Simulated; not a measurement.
# LaCoO2N, r2SCAN +U: a self-consistent calculation at fixed positions

Program: an electronic-structure code (development build), plane waves with its own PAW datasets. The cell is a crystal's, with a point defect. It was generated, and needn't be a real material.

## Input

Lengths are in Å, energies in eV and positions fractional. Keys for the starting density, mixing and convergence are left out.

```yaml
crystal:
  lattice:
    - [3.916103, -0.005662, -0.009598]
    - [-0.005662, 3.903688, -0.007537]
    - [-0.009598, -0.007537, 3.899541]
  atoms:
    - { symbol: La, position: [0.001747, 0.996152, 0.00456] }
    - { symbol: Co, position: [0.508245, 0.496129, 0.482356], spin: 3.0 }
    - { symbol: O, position: [0.507306, 0.5054, 0.989705] }
    - { symbol: "N", position: [0.002144, 0.492675, 0.500104] }
    - { symbol: O, position: [0.50888, 0.015086, 0.506987] }
kpoints:
  mp_grid: { grid: [5, 5, 5], shift: [0.5, 0.0, 0.0] }
magnetization:
  spin_polarized: true
scf:
  occupations: { method: cold, width: 0.221 }
hamiltonian:
  pseudopotentials: { kind: paw }
  xc: r2scan
  hubbard:
    projectors: all-electron-ortho-atomic
    sites: [{ species: Co, l: d, u_eff: 3.2 }]
basis:
  ecutwfc: 500
```

## Result

- Free energy: -12919.4888 eV per cell, -2583.8978 eV per atom (its zero depends on the PAW datasets)
- Energy extrapolated to zero smearing: -12919.4915 eV per cell
- Valence electrons: 45
- k-points at the start of the run: 63
- Spin: collinear
- Total spin moment of the cell: about 1.0 μB

Electrons near each atom are the smooth valence density's integral over a sphere (radii in Å: La 1.40, Co 1.39, O 0.95, N 1.02). The spheres may overlap, only waves up to 11 Å⁻¹ are summed, and the values aren't ionic charges. The spin moments are the program's own, from other spheres that don't overlap.

| Atom | Electrons | Spin moment, μB |
|---|---|---|
| La 1 | 8.08 | 0.01 |
| Co 2 | 17.49 | 1.89 |
| O 3 | 5.70 | -0.16 |
| N 4 | 4.76 | -0.63 |
| O 5 | 5.70 | -0.16 |

Eigenvalues of the Hubbard occupation matrices (spin up; spin down):

- Co 2 3d: 0.80 0.84 0.98 0.99 1.00; 0.11 0.19 0.26 0.99 0.99

Long-wave Fourier components of the smooth valence density, as its integral over the cell times exp(-iG·r), in electrons:

| h k l | d, Å | Re | Im |
|---|---|---|---|
| 1 0 0 | 3.916 | -14.2 | 1.12 |
| 0 1 0 | 3.904 | -12.2 | -0.70 |
| 0 0 1 | 3.900 | -12.1 | -1.13 |
| 1 0 -1 | 2.770 | 12.0 | -1.41 |
| 1 -1 0 | 2.769 | 12.1 | -1.05 |
| 0 1 -1 | 2.764 | 9.91 | -0.06 |
| 1 1 0 | 2.761 | 12.1 | -0.08 |
| 1 0 1 | 2.756 | 12.0 | 0.11 |
| 0 1 1 | 2.753 | 9.85 | 2.20 |
| 1 1 -1 | 2.260 | 1.29 | 0.74 |
| 1 -1 -1 | 2.258 | 1.32 | 1.83 |
| 1 -1 1 | 2.257 | 1.23 | -0.48 |
| 1 1 1 | 2.247 | 1.12 | -1.57 |
| 2 0 0 | 1.958 | 18.3 | -1.64 |

This state isn't known to be the ground state.
